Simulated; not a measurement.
# In2Na2, r2SCAN: a self-consistent calculation at fixed positions

Program: an electronic-structure code (development build), plane waves with its own PAW datasets. The cell is disordered. It was generated, and needn't be a real material.

## Input

Lengths are in Å, energies in eV and positions fractional. Keys for the starting density, mixing and convergence are left out.

```yaml
crystal:
  lattice:
    - [4.521852, -0.410719, 0.682265]
    - [-0.043322, 5.859541, -0.001638]
    - [0.084435, 0.22339, 3.952327]
  atoms:
    - { symbol: In, position: [0.217499, 0.516598, 0.941926] }
    - { symbol: In, position: [0.040989, 0.957083, 0.777245] }
    - { symbol: Na, position: [0.517021, 0.134406, 0.188685] }
    - { symbol: Na, position: [0.694803, 0.649694, 0.366991] }
kpoints:
  mp_grid: { grid: [4, 3, 5], shift: [0.0, 0.0, 0.0] }
magnetization:
  spin_polarized: false
scf:
  occupations: { method: gaussian, width: 0.1191 }
  lower_state_search: "off"
hamiltonian:
  pseudopotentials: { kind: paw }
  xc: r2scan
basis:
  ecutwfc: 500
```

## Result

- Free energy: -14200.5284 eV per cell, -3550.1321 eV per atom (its zero depends on the PAW datasets)
- Energy extrapolated to zero smearing: -14200.5215 eV per cell
- Valence electrons: 44
- k-points at the start of the run: 31
- Spin: not polarised

Electrons near each atom are the smooth valence density's integral over a sphere (radii in Å: In 1.40, Na 1.40). The spheres may overlap, only waves up to 11 Å⁻¹ are summed, and the values aren't ionic charges.

| Atom | Electrons |
|---|---|
| In 1 | 11.44 |
| In 2 | 11.44 |
| Na 3 | 8.34 |
| Na 4 | 8.40 |

Long-wave Fourier components of the smooth valence density, as the integral over the cell of the density times exp(-iG·r), in electrons:

| h k l | d, Å | Re | Im |
|---|---|---|---|
| 0 1 0 | 5.816 | 0.27 | 4.56 |
| 1 0 0 | 4.503 | 1.52 | -4.33 |
| 0 0 1 | 3.895 | 8.04 | 0.23 |
| 1 -1 0 | 3.762 | 6.66 | -2.80 |
| 1 1 0 | 3.388 | -0.45 | 8.27 |
| 0 1 1 | 3.352 | -5.01 | -0.82 |
| 1 0 1 | 3.232 | 12.0 | 4.50 |
| 0 1 -1 | 3.132 | 1.33 | -7.88 |
| 0 2 0 | 2.908 | 10.6 | -10.5 |
| 1 -1 1 | 2.845 | -11.2 | 10.4 |
| 1 1 1 | 2.805 | -0.10 | 25.0 |
| 1 0 -1 | 2.725 | -7.67 | -24.8 |
| 1 -1 -1 | 2.586 | -2.44 | 0.15 |
| 1 -2 0 | 2.572 | 2.19 | -20.5 |

This state isn't known to be the ground state.
